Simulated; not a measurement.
# Fe, a composed functional: a self-consistent calculation at fixed positions

Program: an electronic-structure code (development build), plane waves with its own PAW datasets. The cell is a known structure type with other elements put in, then strained and with its atoms displaced. It was generated, and needn't be a real material.

## Input

Lengths are in Å, energies in eV and positions fractional. Keys for the starting density, mixing and convergence are left out.

```yaml
crystal:
  lattice:
    - [-0.045692, 1.860176, 1.867696]
    - [1.827511, -0.003143, 1.825147]
    - [1.847827, 1.837941, -0.023458]
  atoms:
    - { symbol: Fe, position: [0.991793, 0.005664, 0.005527] }
kpoints:
  mp_grid: { grid: [8, 8, 8], shift: [0.0, 0.0, 0.5] }
magnetization:
  spin_polarized: false
scf:
  occupations: { method: fermi_dirac }
  lower_state_search: "off"
hamiltonian:
  pseudopotentials: { kind: paw }
  xc: { exchange: rpbe, correlation: lda }
basis:
  ecutwfc: 420
```

## Result

- Free energy: -4512.5853 eV per cell, -4512.5853 eV per atom (its zero depends on the PAW datasets)
- Energy extrapolated to zero smearing: -4512.5447 eV per cell
- Valence electrons: 16
- k-points at the start of the run: 256
- Spin: not polarised

Electrons near each atom are the smooth valence density's integral over a sphere (radii in Å: Fe 1.40). The spheres may overlap, only waves up to 11 Å⁻¹ are summed, and the values aren't ionic charges.

| Atom | Electrons |
|---|---|
| Fe 1 | 15.71 |

Long-wave Fourier components of the smooth valence density, as its integral over the cell times exp(-iG·r), in electrons:

| h k l | d, Å | Re | Im |
|---|---|---|---|
| 1 0 0 | 2.186 | 9.09 | 0.47 |
| 0 0 1 | 2.151 | 8.96 | -0.31 |
| 0 1 0 | 2.120 | 8.84 | -0.32 |
| 1 1 1 | 2.116 | 8.83 | -0.17 |
| 0 1 1 | 1.859 | 7.76 | -0.55 |
| 1 1 0 | 1.857 | 7.77 | 0.12 |
| 1 0 1 | 1.850 | 7.74 | 0.13 |
| 1 0 -1 | 1.338 | 4.93 | 0.43 |
| 1 -1 0 | 1.321 | 4.81 | 0.42 |
| 2 1 1 | 1.317 | 4.80 | 0.16 |
| 0 1 -1 | 1.304 | 4.72 | 0.00 |
| 1 1 2 | 1.303 | 4.70 | -0.25 |
| 1 2 1 | 1.291 | 4.62 | -0.25 |
| 1 -1 -1 | 1.137 | 3.48 | 0.43 |

This state isn't known to be the ground state.
